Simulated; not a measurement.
# Ag2Ti2S4, r2SCAN: a self-consistent calculation at fixed positions

Program: an electronic-structure code (development build), plane waves with its own PAW datasets. The cell is a known structure type with other elements put in, at an estimated volume. It was generated, and needn't be a real material.

## Input

Lengths are in Å, energies in eV and positions fractional. Keys for the starting density, mixing and convergence are left out.

```yaml
crystal:
  lattice:
    - [0.0, 5.45037742, 0.0]
    - [5.45037742, 0.0, 0.0]
    - [2.7251892, 2.7251892, -5.43719591]
  atoms:
    - { symbol: Ag, position: [0.0, 0.0, 0.0] }
    - { symbol: Ag, position: [0.75, 0.25, 0.5] }
    - { symbol: Ti, position: [0.5, 0.5, 0.0] }
    - { symbol: Ti, position: [0.25, 0.75, 0.5] }
    - { symbol: S, position: [0.375, 0.4107, 0.75] }
    - { symbol: S, position: [0.5893, 0.125, 0.25] }
    - { symbol: S, position: [0.875, 0.8393, 0.75] }
    - { symbol: S, position: [0.1607, 0.625, 0.25] }
kpoints:
  mp_grid: { grid: [4, 4, 4], shift: [0.0, 0.0, 0.0] }
magnetization:
  spin_polarized: true
scf:
  occupations: { method: gaussian, width: 0.0104 }
hamiltonian:
  pseudopotentials: { kind: paw }
  xc: r2scan
total_charge: -1
basis:
  ecutwfc: 500
```

## Result

- Free energy: -23836.3079 eV per cell, -2979.5385 eV per atom (its zero depends on the PAW datasets)
- Energy extrapolated to zero smearing: -23836.3079 eV per cell
- Valence electrons: 87
- k-points at the start of the run: 13
- Spin: collinear
- Total spin moment of the cell: about 3.0 μB

Electrons near each atom are the smooth valence density's integral over a sphere (radii in Å: Ag 1.40, Ti 1.40, S 1.32). The spheres may overlap, only waves up to 11 Å⁻¹ are summed, and the values aren't ionic charges. The spin moments are the program's own, from other spheres that don't overlap.

| Atom | Electrons | Spin moment, μB |
|---|---|---|
| Ag 1 | 18.21 | 0.01 |
| Ag 2 | 18.21 | 0.01 |
| Ti 3 | 11.50 | 0.98 |
| Ti 4 | 11.50 | 0.98 |
| S 5 | 5.71 | -0.01 |
| S 6 | 5.71 | -0.01 |
| S 7 | 5.71 | -0.01 |
| S 8 | 5.71 | -0.01 |

Long-wave Fourier components of the smooth valence density, as its integral over the cell times exp(-iG·r), in electrons:

| h k l | d, Å | Re | Im |
|---|---|---|---|
| 0 1 1 | 4.873 | 4.98 | 4.98 |
| 1 0 1 | 4.873 | 4.98 | -4.98 |
| 0 1 0 | 4.873 | 4.98 | -4.98 |
| 1 0 0 | 4.873 | 4.98 | 4.98 |
| 1 1 2 | 3.144 | 41.3 | -11.3 |
| 1 1 0 | 3.144 | 41.3 | 11.3 |
| 1 -1 1 | 3.144 | 41.3 | 11.3 |
| 1 -1 -1 | 3.144 | 41.3 | -11.3 |
| 0 1 2 | 3.018 | 6.19 | -6.19 |
| 0 1 -1 | 3.018 | 6.19 | 6.19 |
| 1 0 2 | 3.018 | 6.19 | 6.19 |
| 1 0 -1 | 3.018 | 6.19 | -6.19 |
| 0 2 1 | 2.725 | 28.8 | 0.00 |
| 2 0 1 | 2.725 | 28.8 | 0.00 |

This state isn't known to be the ground state.
